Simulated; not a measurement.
# GdPbAu, PBE: a self-consistent calculation at fixed positions

Program: an electronic-structure code (development build), plane waves with its own PAW datasets. The cell matches entry 1510160 of the Crystallography Open Database, at 0.976 times its volume per atom.

## Input

Lengths are in Å, energies in eV and positions fractional. Keys for the starting density, mixing and convergence are left out.

```yaml
crystal:
  lattice:
    - [0.0, 3.360149, 3.360149]
    - [3.360149, 0.0, 3.360149]
    - [3.360149, 3.360149, 0.0]
  atoms:
    - { symbol: Gd, position: [0.5, 0.5, 0.5] }
    - { symbol: Pb, position: [0.0, 0.0, 0.0] }
    - { symbol: Au, position: [0.25, 0.25, 0.25] }
kpoints:
  mp_grid: { grid: [5, 5, 5], shift: [0.0, 0.0, 0.0] }
magnetization:
  spin_polarized: false
scf:
  occupations: { method: fermi_dirac }
  lower_state_search: "off"
hamiltonian:
  pseudopotentials: { kind: paw }
  xc: pbe
basis:
  ecutwfc: 420
```

## Result

- Free energy: -34382.7036 eV per cell, -11460.9012 eV per atom (its zero depends on the PAW datasets)
- Energy extrapolated to zero smearing: -34382.2763 eV per cell
- Valence electrons: 51
- k-points at the start of the run: 10
- Spin: not polarised

Electrons near each atom are the smooth valence density's integral over a sphere (radii in Å: Gd 1.40, Pb 1.40, Au 1.40). The spheres may overlap, only waves up to 11 Å⁻¹ are summed, and the values aren't ionic charges.

| Atom | Electrons |
|---|---|
| Gd 1 | 15.91 |
| Pb 2 | 12.17 |
| Au 3 | 18.03 |

Long-wave Fourier components of the smooth valence density, as the integral over the cell of the density times exp(-iG·r), in electrons:

| h k l | d, Å | Re | Im |
|---|---|---|---|
| 0 0 1 | 3.880 | -3.25 | -14.1 |
| 0 1 0 | 3.880 | -3.25 | -14.1 |
| 1 0 0 | 3.880 | -3.25 | -14.1 |
| 1 1 1 | 3.880 | -3.25 | 14.1 |
| 0 1 1 | 3.360 | 7.04 | 0.00 |
| 1 0 1 | 3.360 | 7.04 | 0.00 |
| 1 1 0 | 3.360 | 7.04 | 0.00 |
| 0 1 -1 | 2.376 | 23.0 | 0.00 |
| 1 0 -1 | 2.376 | 23.0 | 0.00 |
| 1 1 2 | 2.376 | 23.0 | 0.00 |
| 1 2 1 | 2.376 | 23.0 | 0.00 |
| 1 -1 0 | 2.376 | 23.0 | 0.00 |
| 2 1 1 | 2.376 | 23.0 | 0.00 |
| 1 1 -1 | 2.026 | -2.44 | -7.09 |

This state isn't known to be the ground state. Spin polarisation was switched off, and a magnetic state may lie much lower.
